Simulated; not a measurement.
# S4CoMo2, PBE +U: a self-consistent calculation at fixed positions

Program: an electronic-structure code (development build), plane waves with its own PAW datasets. The cell is a crystal's, with a point defect. It was generated, and needn't be a real material. It carries a charge of -1 e.

## Input

Lengths are in Å, energies in eV and positions fractional. Keys for the starting density, mixing and convergence are left out.

```yaml
crystal:
  lattice:
    - [-0.007832, 3.213784, -0.047582]
    - [3.665372, -1.690676, 5.155796]
    - [2.856552, 0.068141, -5.154455]
  atoms:
    - { symbol: S, position: [0.98543, 0.98032, 0.983016] }
    - { symbol: S, position: [0.339354, 0.723235, 0.020955] }
    - { symbol: Co, position: [0.629167, 0.272039, 0.978791], spin: 3.0 }
    - { symbol: S, position: [0.099272, 0.210757, 0.442112] }
    - { symbol: S, position: [0.903435, 0.779406, 0.548464] }
    - { symbol: Mo, position: [0.235339, 0.50769, 0.306165], spin: 2.0 }
    - { symbol: Mo, position: [0.764869, 0.472939, 0.677777], spin: 2.0 }
kpoints:
  mp_grid: { grid: [6, 3, 4], shift: [0.5, 0.5, 0.0] }
magnetization:
  spin_polarized: true
scf:
  occupations: { method: fermi_dirac }
hamiltonian:
  pseudopotentials: { kind: paw }
  xc: pbe
  hubbard:
    projectors: all-electron-ortho-atomic
    sites:
      - { species: Co, l: d, u_eff: 5.33 }
      - { species: Mo, l: d, u_eff: 1.61 }
total_charge: -1
basis:
  ecutwfc: 420
```

## Result

- Free energy: -18625.1326 eV per cell, -2660.7332 eV per atom (its zero depends on the PAW datasets)
- Energy extrapolated to zero smearing: -18625.0815 eV per cell
- Valence electrons: 70
- k-points at the start of the run: 36
- Spin: collinear
- Total spin moment of the cell: about 1.8 μB

Electrons near each atom are the smooth valence density's integral over a sphere (radii in Å: S 1.32, Co 1.39, Mo 1.40). The spheres may overlap, only waves up to 11 Å⁻¹ are summed, and the values aren't ionic charges. The spin moments are the program's own, from other spheres that don't overlap.

| Atom | Electrons | Spin moment, μB |
|---|---|---|
| S 1 | 5.63 | -0.05 |
| S 2 | 5.62 | -0.02 |
| Co 3 | 16.77 | 1.80 |
| S 4 | 5.83 | 0.01 |
| S 5 | 5.79 | 0.00 |
| Mo 6 | 13.23 | 0.01 |
| Mo 7 | 13.26 | -0.02 |

Long-wave Fourier components of the smooth valence density, as the integral over the cell of the density times exp(-iG·r), in electrons:

| h k l | d, Å | Re | Im |
|---|---|---|---|
| 0 1 0 | 5.689 | -19.4 | -11.4 |
| 0 0 1 | 5.319 | 6.61 | 1.15 |
| 0 1 -1 | 5.143 | 6.68 | -10.2 |
| 0 1 1 | 3.250 | 7.83 | -8.74 |
| 0 2 -1 | 3.130 | -8.97 | 4.20 |
| 1 -1 0 | 3.107 | -6.51 | -8.26 |
| 1 0 0 | 3.077 | -1.60 | 7.19 |
| 0 1 -2 | 2.943 | 5.94 | -9.88 |
| 1 -1 1 | 2.849 | 6.54 | -8.68 |
| 0 2 0 | 2.845 | -1.78 | 4.61 |
| 1 0 -1 | 2.792 | 4.02 | 7.14 |
| 0 0 2 | 2.659 | 9.59 | 2.25 |
| 0 2 -2 | 2.571 | -24.0 | 4.63 |
| 1 0 1 | 2.551 | -24.1 | 5.53 |

This state isn't known to be the ground state.
